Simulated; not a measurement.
# AsRhMn, a composed functional: a self-consistent calculation at fixed positions

Program: an electronic-structure code (development build), plane waves with its own PAW datasets. The cell is a known structure type with other elements put in, then strained and with its atoms displaced. It was generated, and needn't be a real material.

## Input

Lengths are in Å, energies in eV and positions fractional. Keys for the starting density, mixing and convergence are left out.

```yaml
crystal:
  lattice:
    - [-0.060131, 2.883579, 2.894454]
    - [2.85683, -0.106481, 2.940805]
    - [2.8318, 2.9049, -0.081452]
  atoms:
    - { symbol: As, position: [0.97926, 0.98859, 0.022402] }
    - { symbol: Rh, position: [0.27284, 0.269358, 0.234139], spin: 1.0 }
    - { symbol: Mn, position: [0.497628, 0.506265, 0.495601], spin: 4.5 }
kpoints:
  mp_grid: { grid: [3, 3, 3], shift: [0, 0, 0] }
magnetization:
  spin_polarized: true
scf:
  occupations: { method: fermi_dirac }
hamiltonian:
  pseudopotentials: { kind: paw }
  xc:
    exchange: pbe
    correlation: pbe
    exx: { coeff: 0.222, omega: 0.261 }
basis:
  ecutwfc: 420
```

## Result

The hybrid ran on the mesh above. Its free energy and density were then corrected to a 5×5×5 mesh, by adding the change that a PBE run showed between the two meshes.

- Free energy: -15160.9132 eV per cell, -5053.6377 eV per atom (its zero depends on the PAW datasets)
- Valence electrons: 47
- k-points at the start of the run: 14
- Spin: collinear
- Total spin moment of the cell: about 3.7 μB

Electrons near each atom are the smooth valence density's integral over a sphere (radii in Å: As 1.40, Rh 1.40, Mn 1.40). The spheres may overlap, only waves up to 11 Å⁻¹ are summed, and the values aren't ionic charges. The spin moments are the program's own, from other spheres that don't overlap.

| Atom | Electrons | Spin moment, μB |
|---|---|---|
| As 1 | 14.25 | -0.12 |
| Rh 2 | 16.71 | -0.04 |
| Mn 3 | 14.31 | 3.94 |

Long-wave Fourier components of the smooth valence density, as the integral over the cell of the density times exp(-iG·r), in electrons:

| h k l | d, Å | Re | Im |
|---|---|---|---|
| 0 1 0 | 3.445 | -1.74 | -10.6 |
| 0 0 1 | 3.406 | 0.83 | -13.6 |
| 1 0 0 | 3.377 | -2.08 | -10.4 |
| 1 1 1 | 3.284 | 1.62 | 12.0 |
| 1 1 0 | 2.956 | 9.69 | 4.54 |
| 1 0 1 | 2.944 | 9.51 | 0.81 |
| 0 1 1 | 2.873 | 9.40 | -0.55 |
| 0 1 -1 | 2.133 | 22.6 | -0.54 |
| 1 -1 0 | 2.088 | 22.4 | 0.70 |
| 1 0 -1 | 2.074 | 21.8 | 0.19 |
| 1 2 1 | 2.047 | 21.5 | -1.26 |
| 2 1 1 | 2.042 | 21.4 | -0.57 |
| 1 1 2 | 2.027 | 21.6 | -0.79 |
| 1 -1 1 | 1.806 | 0.02 | -6.62 |

This state isn't known to be the ground state. The atoms' spin moments are those before the correction to the finer mesh.
